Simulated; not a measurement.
# CdBiS2, PBE0: a self-consistent calculation at fixed positions

Program: an electronic-structure code (development build), plane waves with its own PAW datasets. The cell is a known structure type with other elements put in, at an estimated volume. It was generated, and needn't be a real material.

## Input

Lengths are in Å, energies in eV and positions fractional. Keys for the starting density, mixing and convergence are left out.

```yaml
crystal:
  lattice:
    - [1.832628, 3.174201, 0.0]
    - [-1.832628, 3.174201, 0.0]
    - [0.0, 0.0, 6.847843]
  atoms:
    - { symbol: Cd, position: [0.0, 0.0, 0.0] }
    - { symbol: Bi, position: [0.0, 0.0, 0.5] }
    - { symbol: S, position: [0.3333, 0.3334, 0.245] }
    - { symbol: S, position: [0.6667, 0.6666, 0.755] }
kpoints:
  mp_grid: { grid: [3, 3, 2], shift: [0, 0, 0] }
magnetization:
  spin_polarized: false
scf:
  occupations: { method: gaussian, width: 0.0482 }
hamiltonian:
  pseudopotentials: { kind: paw }
  xc: pbe0
basis:
  ecutwfc: 420
```

## Result

The hybrid ran on the mesh above. Its free energy and density were then corrected to a 6×6×3 mesh, by adding the change that a PBE run showed between the two meshes.

- Free energy: -22460.2912 eV per cell, -5615.0728 eV per atom (its zero depends on the PAW datasets)
- Valence electrons: 47
- k-points at the start of the run: 8
- Spin: not polarised

Electrons near each atom are the smooth valence density's integral over a sphere (radii in Å: Cd 1.40, Bi 1.40, S 1.32). The spheres may overlap, only waves up to 11 Å⁻¹ are summed, and the values aren't ionic charges.

| Atom | Electrons |
|---|---|
| Cd 1 | 18.74 |
| Bi 2 | 12.78 |
| S 3 | 5.42 |
| S 4 | 5.42 |

Long-wave Fourier components of the smooth valence density, as its integral over the cell times exp(-iG·r), in electrons:

| h k l | d, Å | Re | Im |
|---|---|---|---|
| 0 0 1 | 6.848 | 5.70 | 0.00 |
| 0 0 2 | 3.424 | 17.0 | 0.00 |
| 0 1 0 | 3.174 | 19.3 | 0.00 |
| 1 0 0 | 3.174 | 19.4 | 0.00 |
| 1 1 0 | 3.174 | 19.4 | 0.00 |
| 0 1 1 | 2.880 | 1.28 | 0.00 |
| 0 1 -1 | 2.880 | 9.78 | 0.00 |
| 1 0 1 | 2.880 | 1.27 | 0.00 |
| 1 0 -1 | 2.880 | 9.75 | 0.00 |
| 1 1 1 | 2.880 | 9.75 | 0.00 |
| 1 1 -1 | 2.880 | 1.27 | 0.00 |
| 0 1 2 | 2.328 | 18.0 | 0.00 |
| 0 1 -2 | 2.328 | 18.2 | 0.00 |
| 1 0 2 | 2.328 | 18.0 | 0.00 |

This state isn't known to be the ground state.
